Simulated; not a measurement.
# Pb3Yb, PBE: a self-consistent calculation at fixed positions

Program: an electronic-structure code (development build), plane waves with its own PAW datasets. The cell matches entry 1523796 of the Crystallography Open Database, at 0.993 times its volume per atom.

## Input

Lengths are in Å, energies in eV and positions fractional. Keys for the starting density, mixing and convergence are left out.

```yaml
crystal:
  lattice:
    - [4.848065, 0.0, 0.0]
    - [0.0, 4.848065, 0.0]
    - [0.0, 0.0, 4.848065]
  atoms:
    - { symbol: Pb, position: [0.0, 0.5, 0.5] }
    - { symbol: Pb, position: [0.5, 0.0, 0.5] }
    - { symbol: Pb, position: [0.5, 0.5, 0.0] }
    - { symbol: Yb, position: [0.0, 0.0, 0.0] }
kpoints:
  mp_grid: { grid: [4, 4, 4], shift: [0.5, 0.5, 0.5] }
magnetization:
  spin_polarized: false
scf:
  occupations: { method: fermi_dirac }
  lower_state_search: "off"
hamiltonian:
  pseudopotentials: { kind: paw }
  xc: pbe
basis:
  ecutwfc: 420
```

## Result

- Free energy: -49515.5766 eV per cell, -12378.8942 eV per atom (its zero depends on the PAW datasets)
- Energy extrapolated to zero smearing: -49515.5308 eV per cell
- Valence electrons: 66
- k-points at the start of the run: 4
- Spin: not polarised

Electrons near each atom are the smooth valence density's integral over a sphere (radii in Å: Pb 1.40, Yb 1.40). The spheres may overlap, only waves up to 11 Å⁻¹ are summed, and the values aren't ionic charges.

| Atom | Electrons |
|---|---|
| Pb 1 | 12.05 |
| Pb 2 | 12.05 |
| Pb 3 | 12.05 |
| Yb 4 | 22.01 |

Long-wave Fourier components of the smooth valence density, as its integral over the cell times exp(-iG·r), in electrons:

| h k l | d, Å | Re | Im |
|---|---|---|---|
| 0 0 1 | 4.848 | 9.50 | 0.00 |
| 0 1 0 | 4.848 | 9.50 | 0.00 |
| 1 0 0 | 4.848 | 9.50 | 0.00 |
| 0 1 1 | 3.428 | 9.11 | 0.00 |
| 0 1 -1 | 3.428 | 9.11 | 0.00 |
| 1 0 1 | 3.428 | 9.11 | 0.00 |
| 1 0 -1 | 3.428 | 9.11 | 0.00 |
| 1 1 0 | 3.428 | 9.11 | 0.00 |
| 1 -1 0 | 3.428 | 9.11 | 0.00 |
| 1 1 1 | 2.799 | 36.5 | 0.00 |
| 1 1 -1 | 2.799 | 36.5 | 0.00 |
| 1 -1 1 | 2.799 | 36.5 | 0.00 |
| 1 -1 -1 | 2.799 | 36.5 | 0.00 |
| 0 0 2 | 2.424 | 31.5 | 0.00 |

This state isn't known to be the ground state.
